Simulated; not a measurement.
# F6FeNb, a composed functional: a self-consistent calculation at fixed positions

Program: an electronic-structure code (development build), plane waves with its own PAW datasets. The cell is strained, with displaced atoms. It was generated, and needn't be a real material.

## Input

Lengths are in Å, energies in eV and positions fractional. Keys for the starting density, mixing and convergence are left out.

```yaml
crystal:
  lattice:
    - [5.434895, -0.03086, -0.013066]
    - [-2.744173, 4.731361, 0.020709]
    - [-2.737663, 1.601574, 4.713221]
  atoms:
    - { symbol: F, position: [0.370486, 0.273203, 0.244466] }
    - { symbol: F, position: [0.762859, 0.798313, 0.308433] }
    - { symbol: F, position: [0.211208, 0.691577, 0.250834] }
    - { symbol: F, position: [0.670931, 0.752482, 0.737679] }
    - { symbol: F, position: [0.258704, 0.157351, 0.76371] }
    - { symbol: F, position: [0.833252, 0.331487, 0.778448] }
    - { symbol: Fe, position: [0.031486, 0.984127, 0.021023] }
    - { symbol: Nb, position: [0.479387, 0.499858, 0.479016] }
kpoints:
  mp_grid: { grid: [4, 4, 4], shift: [0.0, 0.5, 0.0] }
magnetization:
  spin_polarized: false
scf:
  occupations: { method: cold, width: 0.1482 }
  lower_state_search: "off"
hamiltonian:
  pseudopotentials: { kind: paw }
  xc: { exchange: { pbe: 0.21, b88: 0.79 }, correlation: pbe }
basis:
  ecutwfc: 420
```

## Result

- Free energy: -13908.7692 eV per cell, -1738.5961 eV per atom (its zero depends on the PAW datasets)
- Energy extrapolated to zero smearing: -13908.7576 eV per cell
- Valence electrons: 71
- k-points at the start of the run: 32
- Spin: not polarised

Electrons near each atom are the smooth valence density's integral over a sphere (radii in Å: F 0.96, Fe 1.40, Nb 1.40). The spheres may overlap, only waves up to 11 Å⁻¹ are summed, and the values aren't ionic charges.

| Atom | Electrons |
|---|---|
| F 1 | 6.74 |
| F 2 | 6.78 |
| F 3 | 6.84 |
| F 4 | 6.71 |
| F 5 | 6.73 |
| F 6 | 6.69 |
| Fe 7 | 15.71 |
| Nb 8 | 12.16 |

Long-wave Fourier components of the smooth valence density, as its integral over the cell times exp(-iG·r), in electrons:

| h k l | d, Å | Re | Im |
|---|---|---|---|
| 0 0 1 | 4.702 | 3.34 | -2.50 |
| 1 -1 -1 | 4.496 | 1.99 | -3.00 |
| 0 1 0 | 4.464 | 3.43 | 2.46 |
| 1 0 0 | 4.445 | 1.62 | -3.37 |
| 0 1 1 | 3.931 | 29.4 | -1.69 |
| 1 -1 0 | 3.917 | 29.4 | -4.67 |
| 1 0 -1 | 3.905 | 30.6 | -5.22 |
| 1 -1 -2 | 2.837 | 10.6 | -0.49 |
| 1 0 1 | 2.816 | 8.83 | -2.17 |
| 0 1 -1 | 2.816 | 7.98 | -3.55 |
| 1 -2 -1 | 2.735 | 4.04 | -4.17 |
| 2 -1 -1 | 2.717 | 1.22 | -2.45 |
| 1 1 0 | 2.708 | 6.43 | -0.81 |
| 0 1 2 | 2.427 | 5.20 | -2.45 |

This state isn't known to be the ground state.
